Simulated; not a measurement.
# P4Te6, r2SCAN: a self-consistent calculation at fixed positions

Program: an electronic-structure code (development build), plane waves with its own PAW datasets. The cell is a known structure type with other elements put in, then strained and with its atoms displaced. It was generated, and needn't be a real material.

## Input

Lengths are in Å, energies in eV and positions fractional. Keys for the starting density, mixing and convergence are left out.

```yaml
crystal:
  lattice:
    - [-0.089292, 3.98253, 0.003221]
    - [7.072103, -2.150593, 0.022804]
    - [0.833405, -0.027537, -9.929924]
  atoms:
    - { symbol: P, position: [0.579094, 0.211108, 0.564376] }
    - { symbol: P, position: [0.364738, 0.766505, 0.439152] }
    - { symbol: P, position: [0.262957, 0.3996, 0.858973] }
    - { symbol: P, position: [0.77307, 0.600623, 0.138101] }
    - { symbol: Te, position: [0.063985, 0.076891, 0.710308] }
    - { symbol: Te, position: [0.9544, 0.949224, 0.281798] }
    - { symbol: Te, position: [0.760273, 0.54877, 0.659631] }
    - { symbol: Te, position: [0.220801, 0.431857, 0.345523] }
    - { symbol: Te, position: [0.416213, 0.743342, 0.977234] }
    - { symbol: Te, position: [0.624271, 0.254043, 0.024709] }
kpoints:
  mp_grid: { grid: [5, 3, 2], shift: [0.5, 0.0, 0.0] }
magnetization:
  spin_polarized: false
scf:
  occupations: { method: fermi_dirac }
  lower_state_search: "off"
hamiltonian:
  pseudopotentials: { kind: paw }
  xc: r2scan
basis:
  ecutwfc: 500
```

## Result

- Free energy: -45003.2571 eV per cell, -4500.3257 eV per atom (its zero depends on the PAW datasets)
- Energy extrapolated to zero smearing: -45003.2421 eV per cell
- Valence electrons: 116
- k-points at the start of the run: 16
- Spin: not polarised

Electrons near each atom are the smooth valence density's integral over a sphere (radii in Å: P 1.39, Te 1.40). The spheres may overlap, only waves up to 11 Å⁻¹ are summed, and the values aren't ionic charges.

| Atom | Electrons |
|---|---|
| P 1 | 4.31 |
| P 2 | 4.12 |
| P 3 | 4.27 |
| P 4 | 4.22 |
| Te 5 | 14.11 |
| Te 6 | 13.97 |
| Te 7 | 14.03 |
| Te 8 | 14.01 |
| Te 9 | 14.07 |
| Te 10 | 14.05 |

Long-wave Fourier components of the smooth valence density, as its integral over the cell times exp(-iG·r), in electrons:

| h k l | d, Å | Re | Im |
|---|---|---|---|
| 0 0 1 | 9.933 | 3.90 | 0.05 |
| 0 1 0 | 7.000 | -6.62 | -3.66 |
| 0 1 1 | 5.950 | 6.83 | 0.05 |
| 0 1 -1 | 5.518 | -1.66 | 3.11 |
| 0 0 2 | 4.966 | -5.04 | -1.23 |
| 0 1 2 | 4.213 | -13.8 | 1.15 |
| 0 1 -2 | 3.906 | -6.06 | 2.58 |
| 1 -1 0 | 3.874 | 14.0 | 1.57 |
| 1 0 0 | 3.784 | 2.44 | 0.49 |
| 1 -1 -1 | 3.639 | -26.9 | 0.64 |
| 1 -1 1 | 3.580 | -3.20 | 2.11 |
| 1 0 1 | 3.559 | -25.3 | 1.05 |
| 1 0 -1 | 3.513 | -12.8 | 5.55 |
| 0 2 0 | 3.500 | 6.14 | -1.38 |

This state isn't known to be the ground state.
